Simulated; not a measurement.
# SbCuMg, a composed functional: a self-consistent calculation at fixed positions

Program: an electronic-structure code (development build), plane waves with its own PAW datasets. The cell is a crystal's, with a point defect. It was generated, and needn't be a real material.

## Input

Lengths are in Å, energies in eV and positions fractional. Keys for the starting density, mixing and convergence are left out.

```yaml
crystal:
  lattice:
    - [-0.032114, 3.115929, 3.159401]
    - [3.1656, -0.063863, 3.19115]
    - [3.161286, 3.143364, -0.059549]
  atoms:
    - { symbol: Sb, position: [0.997889, 0.994839, 0.937589] }
    - { symbol: Cu, position: [0.592796, 0.505501, 0.448271] }
    - { symbol: Mg, position: [0.320586, 0.239694, 0.218672] }
kpoints:
  mp_grid: { grid: [5, 5, 5], shift: [0.5, 0.0, 0.0] }
magnetization:
  spin_polarized: false
scf:
  occupations: { method: cold, width: 0.1698 }
  lower_state_search: "off"
hamiltonian:
  pseudopotentials: { kind: paw }
  xc: { exchange: r2scan, correlation: pbesol }
basis:
  ecutwfc: 500
```

## Result

- Free energy: -15072.1744 eV per cell, -5024.0581 eV per atom (its zero depends on the PAW datasets)
- Energy extrapolated to zero smearing: -15072.1737 eV per cell
- Valence electrons: 44
- k-points at the start of the run: 63
- Spin: not polarised

Electrons near each atom are the smooth valence density's integral over a sphere (radii in Å: Sb 1.40, Cu 1.40, Mg 1.40). The spheres may overlap, only waves up to 11 Å⁻¹ are summed, and the values aren't ionic charges.

| Atom | Electrons |
|---|---|
| Sb 1 | 13.23 |
| Cu 2 | 18.28 |
| Mg 3 | 9.17 |

Long-wave Fourier components of the smooth valence density, as the integral over the cell of the density times exp(-iG·r), in electrons:

| h k l | d, Å | Re | Im |
|---|---|---|---|
| 0 1 0 | 3.712 | -4.88 | -6.80 |
| 0 0 1 | 3.705 | -3.85 | -8.62 |
| 1 0 0 | 3.663 | -6.11 | 1.94 |
| 1 1 1 | 3.614 | -4.35 | 16.4 |
| 1 1 0 | 3.204 | 14.8 | -5.59 |
| 0 1 1 | 3.179 | 15.8 | 6.25 |
| 1 0 1 | 3.160 | 15.9 | 1.62 |
| 0 1 -1 | 2.283 | 24.2 | -7.61 |
| 1 0 -1 | 2.267 | 18.8 | -16.0 |
| 1 -1 0 | 2.255 | 22.6 | -9.63 |
| 1 2 1 | 2.247 | 23.9 | -1.70 |
| 1 1 2 | 2.228 | 23.0 | 5.37 |
| 2 1 1 | 2.218 | 18.8 | -10.2 |
| 1 1 -1 | 1.946 | -4.42 | 2.49 |

This state isn't known to be the ground state.
